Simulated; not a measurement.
# Se2Ta, revPBE: a self-consistent calculation at fixed positions

Program: an electronic-structure code (development build), plane waves with its own PAW datasets. The cell is a known structure type with other elements put in, at an estimated volume. It was generated, and needn't be a real material.

## Input

Lengths are in Å, energies in eV and positions fractional. Keys for the starting density, mixing and convergence are left out.

```yaml
crystal:
  lattice:
    - [3.471386, 0.0, 0.0]
    - [-1.735693, 3.006314, 0.0]
    - [-1.735693, 1.002105, 6.185249]
  atoms:
    - { symbol: Se, position: [0.25, 0.75, 0.75] }
    - { symbol: Se, position: [0.75, 0.25, 0.25] }
    - { symbol: Ta, position: [0.0, 0.0, 0.0] }
kpoints:
  mp_grid: { grid: [6, 6, 3], shift: [0.0, 0.0, 0.5] }
magnetization:
  spin_polarized: false
scf:
  occupations: { method: gaussian, width: 0.0502 }
  lower_state_search: "off"
hamiltonian:
  pseudopotentials: { kind: paw }
  xc: revpbe
basis:
  ecutwfc: 420
```

## Result

- Free energy: -20889.9642 eV per cell, -6963.3214 eV per atom (its zero depends on the PAW datasets)
- Energy extrapolated to zero smearing: -20889.9625 eV per cell
- Valence electrons: 45
- k-points at the start of the run: 34
- Spin: not polarised

Electrons near each atom are the smooth valence density's integral over a sphere (radii in Å: Se 1.40, Ta 1.40). The spheres may overlap, only waves up to 11 Å⁻¹ are summed, and the values aren't ionic charges.

| Atom | Electrons |
|---|---|
| Se 1 | 15.27 |
| Se 2 | 15.27 |
| Ta 3 | 11.42 |

Long-wave Fourier components of the smooth valence density, as its integral over the cell times exp(-iG·r), in electrons:

| h k l | d, Å | Re | Im |
|---|---|---|---|
| 0 0 1 | 6.185 | 10.8 | 0.00 |
| 0 0 2 | 3.093 | -15.5 | 0.00 |
| 0 1 0 | 2.968 | 6.48 | 0.00 |
| 1 0 0 | 2.968 | 6.48 | 0.00 |
| 1 -1 -1 | 2.968 | 6.47 | 0.00 |
| 0 1 1 | 2.860 | -14.9 | 0.00 |
| 1 -1 0 | 2.860 | -14.9 | 0.00 |
| 1 0 -1 | 2.860 | -14.9 | 0.00 |
| 0 1 -1 | 2.523 | 24.4 | 0.00 |
| 1 0 1 | 2.523 | 24.4 | 0.00 |
| 1 -1 -2 | 2.523 | 24.4 | 0.00 |
| 0 1 2 | 2.336 | 4.53 | 0.00 |
| 1 0 -2 | 2.336 | 4.53 | 0.00 |
| 1 -1 1 | 2.336 | 4.53 | 0.00 |

This state isn't known to be the ground state.
